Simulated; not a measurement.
# NiTiSb, PBE: a self-consistent calculation at fixed positions

Program: an electronic-structure code (development build), plane waves with its own PAW datasets. The cell is strained, with displaced atoms. It was generated, and needn't be a real material.

## Input

Lengths are in Å, energies in eV and positions fractional. Keys for the starting density, mixing and convergence are left out.

```yaml
crystal:
  lattice:
    - [0.106073, 2.898195, 2.958931]
    - [2.948378, 0.074714, 2.99029]
    - [3.099033, 3.080209, -0.075941]
  atoms:
    - { symbol: Ni, position: [0.996322, 0.975758, 0.966287] }
    - { symbol: Ti, position: [0.250332, 0.315661, 0.221947] }
    - { symbol: Sb, position: [0.788039, 0.668928, 0.740971] }
kpoints:
  mp_grid: { grid: [5, 5, 5], shift: [0.5, 0.0, 0.0] }
magnetization:
  spin_polarized: false
scf:
  occupations: { method: fermi_dirac }
  lower_state_search: "off"
hamiltonian:
  pseudopotentials: { kind: paw }
  xc: pbe
basis:
  ecutwfc: 420
```

## Result

- Free energy: -14824.3936 eV per cell, -4941.4645 eV per atom (its zero depends on the PAW datasets)
- Energy extrapolated to zero smearing: -14824.3472 eV per cell
- Valence electrons: 45
- k-points at the start of the run: 63
- Spin: not polarised

Electrons near each atom are the smooth valence density's integral over a sphere (radii in Å: Ni 1.38, Ti 1.40, Sb 1.40). The spheres may overlap, only waves up to 11 Å⁻¹ are summed, and the values aren't ionic charges.

| Atom | Electrons |
|---|---|
| Ni 1 | 18.22 |
| Ti 2 | 11.08 |
| Sb 3 | 13.45 |

Long-wave Fourier components of the smooth valence density, as its integral over the cell times exp(-iG·r), in electrons:

| h k l | d, Å | Re | Im |
|---|---|---|---|
| 0 0 1 | 3.596 | 15.3 | 5.10 |
| 1 1 1 | 3.478 | 18.6 | 3.99 |
| 0 1 0 | 3.359 | 6.20 | 3.42 |
| 1 0 0 | 3.312 | 16.5 | 1.82 |
| 1 1 0 | 3.011 | -1.79 | 3.01 |
| 0 1 1 | 2.962 | -1.71 | 1.85 |
| 1 0 1 | 2.942 | -2.51 | 3.49 |
| 1 1 2 | 2.184 | 20.7 | 8.41 |
| 0 1 -1 | 2.142 | 21.0 | -0.80 |
| 1 0 -1 | 2.125 | 21.9 | -4.80 |
| 1 2 1 | 2.098 | 17.5 | 7.05 |
| 2 1 1 | 2.068 | 20.9 | 3.60 |
| 1 -1 0 | 2.003 | 19.0 | -3.39 |
| 1 1 -1 | 1.849 | 6.17 | 1.21 |

This state isn't known to be the ground state.
